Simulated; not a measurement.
# Th2S2, PBE: a self-consistent calculation at fixed positions

Program: an electronic-structure code (development build), plane waves with its own PAW datasets. The cell is a known structure type with other elements put in, at an estimated volume. It was generated, and needn't be a real material.

## Input

Lengths are in Å, energies in eV and positions fractional. Keys for the starting density, mixing and convergence are left out.

```yaml
crystal:
  lattice:
    - [3.903919, 0.0, 0.0]
    - [-1.95196, 3.380897, 0.0]
    - [0.0, 0.0, 6.823648]
  atoms:
    - { symbol: Th, position: [0.0, 0.0, 0.0] }
    - { symbol: Th, position: [0.0, 0.0, 0.5] }
    - { symbol: S, position: [0.3333, 0.6667, 0.25] }
    - { symbol: S, position: [0.6666, 0.3333, 0.75] }
kpoints:
  mp_grid: { grid: [5, 5, 3], shift: [0.0, 0.0, 0.5] }
magnetization:
  spin_polarized: false
scf:
  occupations: { method: methfessel_paxton, width: 0.0117 }
  lower_state_search: "off"
hamiltonian:
  pseudopotentials: { kind: paw }
  xc: pbe
basis:
  ecutwfc: 420
```

## Result

- Free energy: -28277.5425 eV per cell, -7069.3856 eV per atom (its zero depends on the PAW datasets)
- Energy extrapolated to zero smearing: -28277.5425 eV per cell
- Valence electrons: 36
- k-points at the start of the run: 18
- Spin: not polarised

Electrons near each atom are the smooth valence density's integral over a sphere (radii in Å: Th 1.40, S 1.32). The spheres may overlap, only waves up to 11 Å⁻¹ are summed, and the values aren't ionic charges.

| Atom | Electrons |
|---|---|
| Th 1 | 8.72 |
| Th 2 | 8.72 |
| S 3 | 5.63 |
| S 4 | 5.63 |

Long-wave Fourier components of the smooth valence density, as its integral over the cell times exp(-iG·r), in electrons:

| h k l | d, Å | Re | Im |
|---|---|---|---|
| 0 0 2 | 3.412 | 3.20 | 0.00 |
| 0 1 0 | 3.381 | 6.50 | 0.00 |
| 1 0 0 | 3.381 | 6.50 | 0.00 |
| 1 -1 0 | 3.381 | 6.50 | 0.00 |
| 0 1 1 | 3.029 | 4.67 | 0.00 |
| 0 1 -1 | 3.029 | -4.67 | 0.00 |
| 1 0 1 | 3.029 | -4.67 | 0.00 |
| 1 0 -1 | 3.029 | 4.67 | 0.00 |
| 1 -1 1 | 3.029 | 4.67 | 0.00 |
| 1 -1 -1 | 3.029 | -4.67 | 0.00 |
| 0 1 2 | 2.401 | 5.84 | 0.00 |
| 0 1 -2 | 2.401 | 5.84 | 0.00 |
| 1 0 2 | 2.401 | 5.84 | 0.00 |
| 1 0 -2 | 2.401 | 5.84 | 0.00 |

This state isn't known to be the ground state.
